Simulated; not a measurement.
# LaIr3B2, r2SCAN: a self-consistent calculation at fixed positions

Program: an electronic-structure code (development build), plane waves with its own PAW datasets. The cell is strained, with displaced atoms. It was generated, and needn't be a real material.

## Input

Lengths are in Å, energies in eV and positions fractional. Keys for the starting density, mixing and convergence are left out.

```yaml
crystal:
  lattice:
    - [5.612731, 0.000952, -0.001423]
    - [-2.805541, 4.86167, 0.000377]
    - [-0.0008, -0.000217, 3.155913]
  atoms:
    - { symbol: La, position: [0.995182, 0.005394, 0.004182] }
    - { symbol: Ir, position: [0.486543, 0.009375, 0.515247] }
    - { symbol: Ir, position: [0.479889, 0.513357, 0.480171] }
    - { symbol: Ir, position: [0.970661, 0.471213, 0.539354] }
    - { symbol: B, position: [0.380097, 0.634456, 0.940938] }
    - { symbol: B, position: [0.641665, 0.361999, 0.052105] }
kpoints:
  mp_grid: { grid: [4, 4, 6], shift: [0.0, 0.0, 0.5] }
magnetization:
  spin_polarized: false
scf:
  occupations: { method: fermi_dirac }
  lower_state_search: "off"
hamiltonian:
  pseudopotentials: { kind: paw }
  xc: r2scan
basis:
  ecutwfc: 500
```

## Result

- Free energy: -42426.1749 eV per cell, -7071.0292 eV per atom (its zero depends on the PAW datasets)
- Energy extrapolated to zero smearing: -42426.1534 eV per cell
- Valence electrons: 68
- k-points at the start of the run: 48
- Spin: not polarised

Electrons near each atom are the smooth valence density's integral over a sphere (radii in Å: La 1.40, Ir 1.40, B 1.15). The spheres may overlap, only waves up to 11 Å⁻¹ are summed, and the values aren't ionic charges.

| Atom | Electrons |
|---|---|
| La 1 | 8.32 |
| Ir 2 | 16.09 |
| Ir 3 | 16.82 |
| Ir 4 | 16.11 |
| B 5 | 3.54 |
| B 6 | 3.06 |

Long-wave Fourier components of the smooth valence density, as its integral over the cell times exp(-iG·r), in electrons:

| h k l | d, Å | Re | Im |
|---|---|---|---|
| 0 1 0 | 4.862 | -9.17 | -2.41 |
| 1 0 0 | 4.862 | -9.59 | 0.04 |
| 1 -1 0 | 4.860 | -7.22 | 1.39 |
| 0 0 1 | 3.156 | -23.8 | 2.22 |
| 1 1 0 | 2.807 | -2.93 | -3.39 |
| 1 -2 0 | 2.807 | -3.66 | -6.16 |
| 2 -1 0 | 2.806 | -3.72 | -2.80 |
| 1 0 -1 | 2.648 | 10.5 | -1.74 |
| 0 1 -1 | 2.647 | 10.1 | 1.49 |
| 1 -1 -1 | 2.647 | 11.9 | 3.73 |
| 0 1 1 | 2.647 | 9.98 | 0.89 |
| 1 0 1 | 2.647 | 10.7 | 2.67 |
| 1 -1 1 | 2.646 | 11.0 | -4.40 |
| 0 2 0 | 2.431 | 24.9 | 0.25 |

This state isn't known to be the ground state.
